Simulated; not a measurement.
# CeAs, a composed functional: a self-consistent calculation at fixed positions

Program: an electronic-structure code (development build), plane waves with its own PAW datasets. The cell is a known structure type with other elements put in, at an estimated volume. It was generated, and needn't be a real material.

## Input

Lengths are in Å, energies in eV and positions fractional. Keys for the starting density, mixing and convergence are left out.

```yaml
crystal:
  lattice:
    - [0.0, 3.042896, 3.042896]
    - [3.042896, 0.0, 3.042896]
    - [3.042896, 3.042896, 0.0]
  atoms:
    - { symbol: Ce, position: [0.0, 0.0, 0.0] }
    - { symbol: As, position: [0.5, 0.5, 0.5] }
kpoints:
  mp_grid: { grid: [5, 5, 5], shift: [0.0, 0.0, 0.0] }
magnetization:
  spin_polarized: false
scf:
  occupations: { method: fermi_dirac, width: 0.0161 }
  lower_state_search: standard
hamiltonian:
  pseudopotentials: { kind: paw }
  xc: { exchange: r2scan, correlation: pbe }
basis:
  ecutwfc: 500
```

## Result

- Free energy: -11456.2452 eV per cell, -5728.1226 eV per atom (its zero depends on the PAW datasets)
- Energy extrapolated to zero smearing: -11456.2427 eV per cell
- Valence electrons: 27
- k-points at the start of the run: 10
- Spin: not polarised

Electrons near each atom are the smooth valence density's integral over a sphere (radii in Å: Ce 1.40, As 1.40). The spheres may overlap, only waves up to 11 Å⁻¹ are summed, and the values aren't ionic charges.

| Atom | Electrons |
|---|---|
| Ce 1 | 9.20 |
| As 2 | 14.22 |

Long-wave Fourier components of the smooth valence density, as its integral over the cell times exp(-iG·r), in electrons:

| h k l | d, Å | Re | Im |
|---|---|---|---|
| 0 1 0 | 3.514 | -5.48 | 0.00 |
| 1 0 0 | 3.514 | -5.48 | 0.00 |
| 0 0 1 | 3.514 | -5.48 | 0.00 |
| 1 1 1 | 3.514 | -5.48 | 0.00 |
| 1 1 0 | 3.043 | 14.8 | 0.00 |
| 0 1 1 | 3.043 | 14.8 | 0.00 |
| 1 0 1 | 3.043 | 14.8 | 0.00 |
| 1 -1 0 | 2.152 | 9.65 | 0.00 |
| 0 1 -1 | 2.152 | 9.65 | 0.00 |
| 1 0 -1 | 2.152 | 9.65 | 0.00 |
| 1 2 1 | 2.152 | 9.65 | 0.00 |
| 2 1 1 | 2.152 | 9.65 | 0.00 |
| 1 1 2 | 2.152 | 9.65 | 0.00 |
| 1 -1 1 | 1.835 | -5.48 | 0.00 |

This state isn't known to be the ground state.
